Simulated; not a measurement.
# HgLuO4Bi2, r2SCAN: a self-consistent calculation at fixed positions

Program: an electronic-structure code (development build), plane waves with its own PAW datasets. The cell is a known structure type with other elements put in, at an estimated volume. It was generated, and needn't be a real material.

## Input

Lengths are in Å, energies in eV and positions fractional. Keys for the starting density, mixing and convergence are left out.

```yaml
crystal:
  lattice:
    - [3.848422, 0.0, 0.0]
    - [0.0, 3.848422, 0.0]
    - [0.0, 0.0, 8.914425]
  atoms:
    - { symbol: Hg, position: [0.0, 0.0, 0.5] }
    - { symbol: Lu, position: [0.0, 0.0, 0.0] }
    - { symbol: O, position: [0.5, 0.0, 0.848] }
    - { symbol: O, position: [0.0, 0.5, 0.848] }
    - { symbol: O, position: [0.5, 0.0, 0.152] }
    - { symbol: O, position: [0.0, 0.5, 0.152] }
    - { symbol: Bi, position: [0.5, 0.5, 0.7193] }
    - { symbol: Bi, position: [0.5, 0.5, 0.2807] }
kpoints:
  mp_grid: { grid: [5, 5, 2], shift: [0.0, 0.0, 0.0] }
magnetization:
  spin_polarized: false
scf:
  occupations: { method: fermi_dirac }
  lower_state_search: "off"
hamiltonian:
  pseudopotentials: { kind: paw }
  xc: r2scan
basis:
  ecutwfc: 500
```

## Result

- Free energy: -55671.7171 eV per cell, -6958.9646 eV per atom (its zero depends on the PAW datasets)
- Energy extrapolated to zero smearing: -55671.6819 eV per cell
- Valence electrons: 99
- k-points at the start of the run: 12
- Spin: not polarised

Electrons near each atom are the smooth valence density's integral over a sphere (radii in Å: Hg 1.40, Lu 1.40, O 0.95, Bi 1.40). The spheres may overlap, only waves up to 11 Å⁻¹ are summed, and the values aren't ionic charges.

| Atom | Electrons |
|---|---|
| Hg 1 | 18.61 |
| Lu 2 | 22.89 |
| O 3 | 5.72 |
| O 4 | 5.72 |
| O 5 | 5.72 |
| O 6 | 5.72 |
| Bi 7 | 12.76 |
| Bi 8 | 12.76 |

Long-wave Fourier components of the smooth valence density, as its integral over the cell times exp(-iG·r), in electrons:

| h k l | d, Å | Re | Im |
|---|---|---|---|
| 0 0 1 | 8.914 | 13.1 | 0.00 |
| 0 0 2 | 4.457 | 9.53 | 0.00 |
| 0 1 0 | 3.848 | 14.8 | 0.00 |
| 1 0 0 | 3.848 | 14.8 | 0.00 |
| 0 1 1 | 3.533 | 8.26 | 0.00 |
| 0 1 -1 | 3.533 | 8.26 | 0.00 |
| 1 0 1 | 3.533 | 8.26 | 0.00 |
| 1 0 -1 | 3.533 | 8.26 | 0.00 |
| 0 0 3 | 2.971 | -4.16 | 0.00 |
| 0 1 2 | 2.913 | 43.2 | 0.00 |
| 0 1 -2 | 2.913 | 43.2 | 0.00 |
| 1 0 2 | 2.913 | 43.2 | 0.00 |
| 1 0 -2 | 2.913 | 43.2 | 0.00 |
| 1 1 0 | 2.721 | 24.7 | 0.00 |

This state isn't known to be the ground state.
